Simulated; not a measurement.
# S8CuFeCr4, PBE: a self-consistent calculation at fixed positions

Program: an electronic-structure code (development build), plane waves with its own PAW datasets. The cell is strained, with displaced atoms. It was generated, and needn't be a real material.

## Input

Lengths are in Å, energies in eV and positions fractional. Keys for the starting density, mixing and convergence are left out.

```yaml
crystal:
  lattice:
    - [0.036988, 4.660036, 4.847105]
    - [5.281106, -0.109627, 4.99372]
    - [5.248578, 4.774122, -0.077099]
  atoms:
    - { symbol: S, position: [0.614868, 0.602257, 0.644154] }
    - { symbol: S, position: [0.156806, 0.61714, 0.638851] }
    - { symbol: S, position: [0.588125, 0.63631, 0.151219] }
    - { symbol: S, position: [0.61637, 0.150855, 0.606053] }
    - { symbol: S, position: [0.127204, 0.145394, 0.106919] }
    - { symbol: S, position: [0.607197, 0.116692, 0.118355] }
    - { symbol: S, position: [0.132425, 0.117837, 0.622686] }
    - { symbol: S, position: [0.123474, 0.636701, 0.113935] }
    - { symbol: Cu, position: [0.733903, 0.753812, 0.748834] }
    - { symbol: Fe, position: [0.978844, 0.996954, 0.028727] }
    - { symbol: Cr, position: [0.374727, 0.366714, 0.359911] }
    - { symbol: Cr, position: [0.885602, 0.378542, 0.360955] }
    - { symbol: Cr, position: [0.372958, 0.39837, 0.848638] }
    - { symbol: Cr, position: [0.394107, 0.873801, 0.382992] }
kpoints:
  mp_grid: { grid: [3, 3, 3], shift: [0.5, 0.0, 0.0] }
magnetization:
  spin_polarized: false
scf:
  occupations: { method: fermi_dirac }
  lower_state_search: "off"
hamiltonian:
  pseudopotentials: { kind: paw }
  xc: pbe
basis:
  ecutwfc: 420
```

## Result

- Free energy: -31836.3965 eV per cell, -2274.0283 eV per atom (its zero depends on the PAW datasets)
- Energy extrapolated to zero smearing: -31836.0606 eV per cell
- Valence electrons: 139
- k-points at the start of the run: 14
- Spin: not polarised

Electrons near each atom are the smooth valence density's integral over a sphere (radii in Å: S 1.32, Cu 1.40, Fe 1.40, Cr 1.40). The spheres may overlap, only waves up to 11 Å⁻¹ are summed, and the values aren't ionic charges.

| Atom | Electrons |
|---|---|
| S 1 | 5.53 |
| S 2 | 5.53 |
| S 3 | 5.35 |
| S 4 | 5.35 |
| S 5 | 5.38 |
| S 6 | 5.55 |
| S 7 | 5.31 |
| S 8 | 5.44 |
| Cu 9 | 18.71 |
| Fe 10 | 16.15 |
| Cr 11 | 13.29 |
| Cr 12 | 13.20 |
| Cr 13 | 13.79 |
| Cr 14 | 13.39 |

Long-wave Fourier components of the smooth valence density, as its integral over the cell times exp(-iG·r), in electrons:

| h k l | d, Å | Re | Im |
|---|---|---|---|
| 0 1 0 | 5.867 | -4.40 | 0.73 |
| 0 0 1 | 5.820 | -3.24 | -1.78 |
| 1 1 1 | 5.684 | -0.97 | 3.82 |
| 1 0 0 | 5.632 | -7.44 | -0.09 |
| 0 1 1 | 5.246 | -4.77 | -2.24 |
| 1 1 0 | 4.955 | -2.92 | 0.83 |
| 1 0 1 | 4.768 | 1.90 | -2.65 |
| 1 2 1 | 3.627 | 28.3 | -0.38 |
| 1 0 -1 | 3.578 | 27.6 | 5.66 |
| 1 1 2 | 3.531 | 27.4 | -6.23 |
| 1 -1 0 | 3.526 | 27.5 | 6.70 |
| 0 1 -1 | 3.517 | 27.9 | 4.55 |
| 2 1 1 | 3.359 | 27.1 | 1.78 |
| 0 2 1 | 3.143 | 26.0 | -26.7 |

This state isn't known to be the ground state.
